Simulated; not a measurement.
# Fe2C2O6, revPBE: a self-consistent calculation at fixed positions

Program: an electronic-structure code (development build), plane waves with its own PAW datasets. The cell matches entry 9015606 of the Crystallography Open Database, at 0.970 times its volume per atom.

## Input

Lengths are in Å, energies in eV and positions fractional. Keys for the starting density, mixing and convergence are left out.

```yaml
crystal:
  lattice:
    - [2.15535264, 1.24439322, 4.15398566]
    - [-2.15535264, 1.24439322, 4.15398566]
    - [0.0, -2.48878644, 4.15398566]
  atoms:
    - { symbol: Fe, position: [0.0, 0.0, 0.0] }
    - { symbol: Fe, position: [0.5, 0.5, 0.5] }
    - { symbol: C, position: [0.25, 0.25, 0.25] }
    - { symbol: C, position: [0.75, 0.75, 0.75] }
    - { symbol: O, position: [0.539, 0.961, 0.25] }
    - { symbol: O, position: [0.25, 0.539, 0.961] }
    - { symbol: O, position: [0.961, 0.25, 0.539] }
    - { symbol: O, position: [0.461, 0.039, 0.75] }
    - { symbol: O, position: [0.75, 0.461, 0.039] }
    - { symbol: O, position: [0.039, 0.75, 0.461] }
kpoints:
  mp_grid: { grid: [5, 5, 5], shift: [0.0, 0.0, 0.0] }
magnetization:
  spin_polarized: false
scf:
  occupations: { method: fermi_dirac }
  lower_state_search: "off"
hamiltonian:
  pseudopotentials: { kind: paw }
  xc: revpbe
basis:
  ecutwfc: 420
```

## Result

- Free energy: -12875.6098 eV per cell, -1287.5610 eV per atom (its zero depends on the PAW datasets)
- Energy extrapolated to zero smearing: -12875.6073 eV per cell
- Valence electrons: 76
- k-points at the start of the run: 19
- Spin: not polarised

Electrons near each atom are the smooth valence density's integral over a sphere (radii in Å: Fe 1.40, C 1.06, O 0.95). The spheres may overlap, only waves up to 11 Å⁻¹ are summed, and the values aren't ionic charges.

| Atom | Electrons |
|---|---|
| Fe 1 | 17.74 |
| Fe 2 | 17.74 |
| C 3 | 6.55 |
| C 4 | 6.55 |
| O 5 | 6.19 |
| O 6 | 6.19 |
| O 7 | 6.19 |
| O 8 | 6.19 |
| O 9 | 6.19 |
| O 10 | 6.19 |

Long-wave Fourier components of the smooth valence density, as its integral over the cell times exp(-iG·r), in electrons:

| h k l | d, Å | Re | Im |
|---|---|---|---|
| 0 1 1 | 3.202 | 14.6 | 0.00 |
| 1 1 0 | 3.202 | 14.6 | 0.00 |
| 1 0 1 | 3.202 | 14.6 | 0.00 |
| 2 1 1 | 2.392 | 26.7 | 0.00 |
| 1 2 1 | 2.392 | 26.7 | 0.00 |
| 1 1 2 | 2.392 | 26.7 | 0.00 |
| 1 0 -1 | 2.155 | 11.6 | 0.00 |
| 1 -1 0 | 2.155 | 11.6 | 0.00 |
| 0 1 -1 | 2.155 | 11.6 | 0.00 |
| 2 2 2 | 2.077 | -4.09 | 0.00 |
| 2 0 1 | 1.913 | -13.9 | 0.00 |
| 0 2 1 | 1.913 | 13.9 | 0.00 |
| 1 2 0 | 1.913 | -13.9 | 0.00 |
| 2 1 0 | 1.913 | 13.9 | 0.00 |

This state isn't known to be the ground state.
